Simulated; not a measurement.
# ZrO3, PBE: a self-consistent calculation at fixed positions

Program: an electronic-structure code (development build), plane waves with its own PAW datasets. The cell is a crystal's, with a point defect. It was generated, and needn't be a real material.

## Input

Lengths are in Å, energies in eV and positions fractional. Keys for the starting density, mixing and convergence are left out.

```yaml
crystal:
  lattice:
    - [4.15574, -0.03221, 0.007461]
    - [-0.03221, 4.006774, -0.02887]
    - [0.007461, -0.02887, 4.168807]
  atoms:
    - { symbol: Zr, position: [0.085885, 0.99857, 0.010179] }
    - { symbol: O, position: [0.522771, 0.971869, 0.98496] }
    - { symbol: O, position: [0.985925, 0.523265, 0.002004] }
    - { symbol: O, position: [0.991225, 0.027822, 0.519511] }
kpoints:
  mp_grid: { grid: [4, 5, 4], shift: [0.0, 0.5, 0.5] }
magnetization:
  spin_polarized: false
scf:
  occupations: { method: fermi_dirac }
  lower_state_search: "off"
hamiltonian:
  pseudopotentials: { kind: paw }
  xc: pbe
basis:
  ecutwfc: 420
```

## Result

- Free energy: -5885.3096 eV per cell, -1471.3274 eV per atom (its zero depends on the PAW datasets)
- Energy extrapolated to zero smearing: -5885.2056 eV per cell
- Valence electrons: 30
- k-points at the start of the run: 40
- Spin: not polarised

Electrons near each atom are the smooth valence density's integral over a sphere (radii in Å: Zr 1.40, O 0.95). The spheres may overlap, only waves up to 11 Å⁻¹ are summed, and the values aren't ionic charges.

| Atom | Electrons |
|---|---|
| Zr 1 | 10.78 |
| O 2 | 5.62 |
| O 3 | 5.57 |
| O 4 | 5.49 |

Long-wave Fourier components of the smooth valence density, as its integral over the cell times exp(-iG·r), in electrons:

| h k l | d, Å | Re | Im |
|---|---|---|---|
| 0 0 1 | 4.168 | 13.0 | 0.58 |
| 1 0 0 | 4.155 | 11.9 | -2.48 |
| 0 1 0 | 4.006 | 12.6 | 0.85 |
| 1 0 1 | 2.948 | 0.40 | -2.48 |
| 1 0 -1 | 2.938 | 0.91 | -1.97 |
| 0 1 -1 | 2.909 | 1.40 | 1.59 |
| 1 -1 0 | 2.907 | 0.67 | -1.66 |
| 0 1 1 | 2.868 | 1.42 | 2.80 |
| 1 1 0 | 2.862 | 0.49 | -3.27 |
| 1 -1 1 | 2.399 | -7.26 | -2.93 |
| 1 -1 -1 | 2.370 | -6.48 | -2.72 |
| 1 1 -1 | 2.368 | -7.02 | -1.58 |
| 1 1 1 | 2.351 | -7.11 | -1.75 |
| 0 0 2 | 2.084 | 12.8 | -0.71 |

This state isn't known to be the ground state.
